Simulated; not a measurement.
# Li2Bi2, PBE: a self-consistent calculation at fixed positions

Program: an electronic-structure code (development build), plane waves with its own PAW datasets. The cell is a known structure type with other elements put in, then strained and with its atoms displaced. It was generated, and needn't be a real material.

## Input

Lengths are in Å, energies in eV and positions fractional. Keys for the starting density, mixing and convergence are left out.

```yaml
crystal:
  lattice:
    - [1.941295, 3.430516, -0.010446]
    - [-1.975822, 3.45045, 0.007998]
    - [-0.025649, -0.001965, 5.464228]
  atoms:
    - { symbol: Li, position: [0.020999, 0.995048, 0.998848] }
    - { symbol: Li, position: [0.009076, 0.037729, 0.514932] }
    - { symbol: Bi, position: [0.32389, 0.346789, 0.237507] }
    - { symbol: Bi, position: [0.626729, 0.679981, 0.738516] }
kpoints:
  mp_grid: { grid: [5, 5, 4], shift: [0.5, 0.0, 0.0] }
magnetization:
  spin_polarized: false
scf:
  occupations: { method: gaussian, width: 0.0243 }
  lower_state_search: "off"
hamiltonian:
  pseudopotentials: { kind: paw }
  xc: pbe
basis:
  ecutwfc: 420
```

## Result

- Free energy: -25202.1458 eV per cell, -6300.5364 eV per atom (its zero depends on the PAW datasets)
- Energy extrapolated to zero smearing: -25202.1453 eV per cell
- Valence electrons: 36
- k-points at the start of the run: 51
- Spin: not polarised

Electrons near each atom are the smooth valence density's integral over a sphere (radii in Å: Li 1.40, Bi 1.40). The spheres may overlap, only waves up to 11 Å⁻¹ are summed, and the values aren't ionic charges.

| Atom | Electrons |
|---|---|
| Li 1 | 3.32 |
| Li 2 | 3.35 |
| Bi 3 | 12.93 |
| Bi 4 | 12.97 |

Long-wave Fourier components of the smooth valence density, as its integral over the cell times exp(-iG·r), in electrons:

| h k l | d, Å | Re | Im |
|---|---|---|---|
| 0 0 1 | 5.464 | 0.09 | 0.27 |
| 1 1 0 | 3.440 | -3.48 | -1.36 |
| 0 1 0 | 3.419 | -4.94 | 0.34 |
| 1 0 0 | 3.389 | -6.20 | -2.00 |
| 1 1 -1 | 2.912 | -13.9 | 0.24 |
| 1 1 1 | 2.910 | 13.8 | 2.55 |
| 0 1 1 | 2.909 | -13.1 | 0.80 |
| 1 0 -1 | 2.891 | 12.2 | 0.64 |
| 0 1 -1 | 2.888 | 12.9 | -1.75 |
| 1 0 1 | 2.869 | -11.9 | -2.74 |
| 0 0 2 | 2.732 | -10.5 | -2.44 |
| 0 1 2 | 2.143 | 7.79 | -0.21 |
| 1 1 -2 | 2.140 | 7.06 | -0.64 |
| 1 1 2 | 2.139 | 6.92 | 0.07 |

This state isn't known to be the ground state.
